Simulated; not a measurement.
# Ag2As4Ce2, r2SCAN: a self-consistent calculation at fixed positions

Program: an electronic-structure code (development build), plane waves with its own PAW datasets. The cell matches entry 1525868 of the Crystallography Open Database, at 1.006 times its volume per atom.

## Input

Lengths are in Å, energies in eV and positions fractional. Keys for the starting density, mixing and convergence are left out.

```yaml
crystal:
  lattice:
    - [4.085818, 0.0, 0.0]
    - [0.0, 4.085818, 0.0]
    - [0.0, 0.0, 10.547156]
  atoms:
    - { symbol: Ag, position: [0.75, 0.25, 0.0] }
    - { symbol: Ag, position: [0.25, 0.75, 0.0] }
    - { symbol: As, position: [0.25, 0.25, 0.1747] }
    - { symbol: As, position: [0.75, 0.75, 0.8253] }
    - { symbol: Ce, position: [0.25, 0.25, 0.7293] }
    - { symbol: Ce, position: [0.75, 0.75, 0.2707] }
    - { symbol: As, position: [0.75, 0.25, 0.5] }
    - { symbol: As, position: [0.25, 0.75, 0.5] }
kpoints:
  mp_grid: { grid: [5, 5, 2], shift: [0.5, 0.5, 0.0] }
magnetization:
  spin_polarized: false
scf:
  occupations: { method: methfessel_paxton, width: 0.2415 }
  lower_state_search: standard
hamiltonian:
  pseudopotentials: { kind: paw }
  xc: r2scan
basis:
  ecutwfc: 500
```

## Result

- Free energy: -47852.3611 eV per cell, -5981.5451 eV per atom (its zero depends on the PAW datasets)
- Energy extrapolated to zero smearing: -47852.3871 eV per cell
- Valence electrons: 122
- k-points at the start of the run: 12
- Spin: not polarised

Electrons near each atom are the smooth valence density's integral over a sphere (radii in Å: Ag 1.40, As 1.40, Ce 1.40). The spheres may overlap, only waves up to 11 Å⁻¹ are summed, and the values aren't ionic charges.

| Atom | Electrons |
|---|---|
| Ag 1 | 18.17 |
| Ag 2 | 18.17 |
| As 3 | 14.18 |
| As 4 | 14.18 |
| Ce 5 | 9.27 |
| Ce 6 | 9.27 |
| As 7 | 13.94 |
| As 8 | 13.94 |

Long-wave Fourier components of the smooth valence density, as the integral over the cell of the density times exp(-iG·r), in electrons:

| h k l | d, Å | Re | Im |
|---|---|---|---|
| 0 0 1 | 10.547 | 18.0 | 0.00 |
| 0 0 2 | 5.274 | 27.3 | 0.00 |
| 0 1 1 | 3.810 | -8.10 | 0.00 |
| 0 1 -1 | 3.810 | 8.10 | 0.00 |
| 1 0 1 | 3.810 | -8.10 | 0.00 |
| 1 0 -1 | 3.810 | 8.10 | 0.00 |
| 0 0 3 | 3.516 | -11.6 | 0.00 |
| 0 1 2 | 3.230 | -19.8 | 0.00 |
| 0 1 -2 | 3.230 | 19.8 | 0.00 |
| 1 0 2 | 3.230 | -19.8 | 0.00 |
| 1 0 -2 | 3.230 | 19.8 | 0.00 |
| 1 1 0 | 2.889 | 16.2 | 0.00 |
| 1 -1 0 | 2.889 | -16.2 | 0.00 |
| 1 1 1 | 2.787 | -2.89 | 0.00 |

This state isn't known to be the ground state. Spin polarisation was switched off, and a magnetic state may lie much lower.
